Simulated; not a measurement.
# Er4As4Te4, a composed functional: a self-consistent calculation at fixed positions

Program: an electronic-structure code (development build), plane waves with its own PAW datasets. The cell matches entry 4321154 of the Crystallography Open Database, at 0.986 times its volume per atom.

## Input

Lengths are in Å, energies in eV and positions fractional. Keys for the starting density, mixing and convergence are left out.

```yaml
crystal:
  lattice:
    - [7.411547, 0.0, 0.0]
    - [0.0, 3.988292, 0.0]
    - [0.0, 0.0, 9.707716]
  atoms:
    - { symbol: Er, position: [0.23099, 0.25, 0.34094] }
    - { symbol: Er, position: [0.26901, 0.75, 0.84094] }
    - { symbol: Er, position: [0.73099, 0.25, 0.15906] }
    - { symbol: Er, position: [0.76901, 0.75, 0.65906] }
    - { symbol: As, position: [0.09734, 0.25, 0.03964] }
    - { symbol: As, position: [0.40266, 0.75, 0.53964] }
    - { symbol: As, position: [0.59734, 0.25, 0.46036] }
    - { symbol: As, position: [0.90266, 0.75, 0.96036] }
    - { symbol: Te, position: [0.08404, 0.25, 0.64834] }
    - { symbol: Te, position: [0.41596, 0.75, 0.14834] }
    - { symbol: Te, position: [0.58404, 0.25, 0.85166] }
    - { symbol: Te, position: [0.91596, 0.75, 0.35166] }
kpoints:
  mp_grid: { grid: [3, 5, 2], shift: [0.0, 0.5, 0.5] }
magnetization:
  spin_polarized: false
scf:
  occupations: { method: methfessel_paxton, width: 0.2192 }
  lower_state_search: standard
hamiltonian:
  pseudopotentials: { kind: paw }
  xc: { exchange: r2scan, correlation: pbesol }
basis:
  ecutwfc: 500
```

## Result

- Free energy: -95943.9187 eV per cell, -7995.3266 eV per atom (its zero depends on the PAW datasets)
- Energy extrapolated to zero smearing: -95943.7955 eV per cell
- Valence electrons: 212
- k-points at the start of the run: 6
- Spin: not polarised

Electrons near each atom are the smooth valence density's integral over a sphere (radii in Å: Er 1.40, As 1.40, Te 1.40). The spheres may overlap, only waves up to 11 Å⁻¹ are summed, and the values aren't ionic charges.

| Atom | Electrons |
|---|---|
| Er 1 | 19.95 |
| Er 2 | 19.95 |
| Er 3 | 19.95 |
| Er 4 | 19.95 |
| As 5 | 14.09 |
| As 6 | 14.09 |
| As 7 | 14.09 |
| As 8 | 14.09 |
| Te 9 | 14.28 |
| Te 10 | 14.28 |
| Te 11 | 14.28 |
| Te 12 | 14.28 |

Long-wave Fourier components of the smooth valence density, as its integral over the cell times exp(-iG·r), in electrons:

| h k l | d, Å | Re | Im |
|---|---|---|---|
| 1 0 1 | 5.891 | 9.06 | 0.00 |
| 1 0 -1 | 5.891 | 9.06 | 0.00 |
| 0 0 2 | 4.854 | -0.75 | 0.00 |
| 1 0 2 | 4.061 | 26.0 | 0.00 |
| 1 0 -2 | 4.061 | -26.0 | 0.00 |
| 2 0 0 | 3.706 | -26.1 | 0.00 |
| 0 1 1 | 3.689 | -30.5 | 0.00 |
| 0 1 -1 | 3.689 | 30.5 | 0.00 |
| 2 0 1 | 3.462 | 7.04 | 0.00 |
| 2 0 -1 | 3.462 | -7.04 | 0.00 |
| 1 1 1 | 3.303 | 21.3 | 0.00 |
| 1 1 -1 | 3.303 | 21.3 | 0.00 |
| 1 -1 1 | 3.303 | -21.3 | 0.00 |
| 1 -1 -1 | 3.303 | -21.3 | 0.00 |

This state isn't known to be the ground state.
